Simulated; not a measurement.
# SiTi2, a composed functional: a self-consistent calculation at fixed positions

Program: an electronic-structure code (development build), plane waves with its own PAW datasets. The cell is a known structure type with other elements put in, at an estimated volume. It was generated, and needn't be a real material.

## Input

Lengths are in Å, energies in eV and positions fractional. Keys for the starting density, mixing and convergence are left out.

```yaml
crystal:
  lattice:
    - [3.48872, 0.0, 0.0]
    - [-1.74436, 3.021321, 0.0]
    - [0.0, 0.0, 5.469465]
  atoms:
    - { symbol: Si, position: [0.0, 0.0, 0.0] }
    - { symbol: Ti, position: [0.33333, 0.66667, 0.265] }
    - { symbol: Ti, position: [0.66667, 0.33333, 0.735] }
kpoints:
  mp_grid: { grid: [6, 6, 4], shift: [0.0, 0.0, 0.0] }
magnetization:
  spin_polarized: false
scf:
  occupations: { method: fermi_dirac }
  lower_state_search: "off"
hamiltonian:
  pseudopotentials: { kind: paw }
  xc:
    exchange: { pbe: { weight: 1.0, kappa: 1.108, mu: 0.1686 } }
    correlation: lda
basis:
  ecutwfc: 420
```

## Result

- Free energy: -5660.4591 eV per cell, -1886.8197 eV per atom (its zero depends on the PAW datasets)
- Energy extrapolated to zero smearing: -5660.3967 eV per cell
- Valence electrons: 28
- k-points at the start of the run: 24
- Spin: not polarised

Electrons near each atom are the smooth valence density's integral over a sphere (radii in Å: Si 1.40, Ti 1.40). The spheres may overlap, only waves up to 11 Å⁻¹ are summed, and the values aren't ionic charges.

| Atom | Electrons |
|---|---|
| Si 1 | 3.80 |
| Ti 2 | 10.82 |
| Ti 3 | 10.82 |

Long-wave Fourier components of the smooth valence density, as its integral over the cell times exp(-iG·r), in electrons:

| h k l | d, Å | Re | Im |
|---|---|---|---|
| 0 0 1 | 5.470 | 0.96 | 0.00 |
| 0 1 0 | 3.021 | -6.11 | 0.00 |
| 1 0 0 | 3.021 | -6.11 | 0.00 |
| 1 -1 0 | 3.021 | -6.11 | 0.00 |
| 0 0 2 | 2.735 | -12.4 | 0.00 |
| 0 1 1 | 2.645 | 12.5 | 0.00 |
| 0 1 -1 | 2.645 | -9.93 | 0.00 |
| 1 0 1 | 2.645 | -9.93 | 0.00 |
| 1 0 -1 | 2.645 | 12.5 | 0.00 |
| 1 -1 1 | 2.645 | 12.5 | 0.00 |
| 1 -1 -1 | 2.645 | -9.93 | 0.00 |
| 0 1 2 | 2.027 | 3.31 | 0.00 |
| 0 1 -2 | 2.027 | 6.48 | 0.00 |
| 1 0 2 | 2.027 | 6.48 | 0.00 |

This state isn't known to be the ground state.
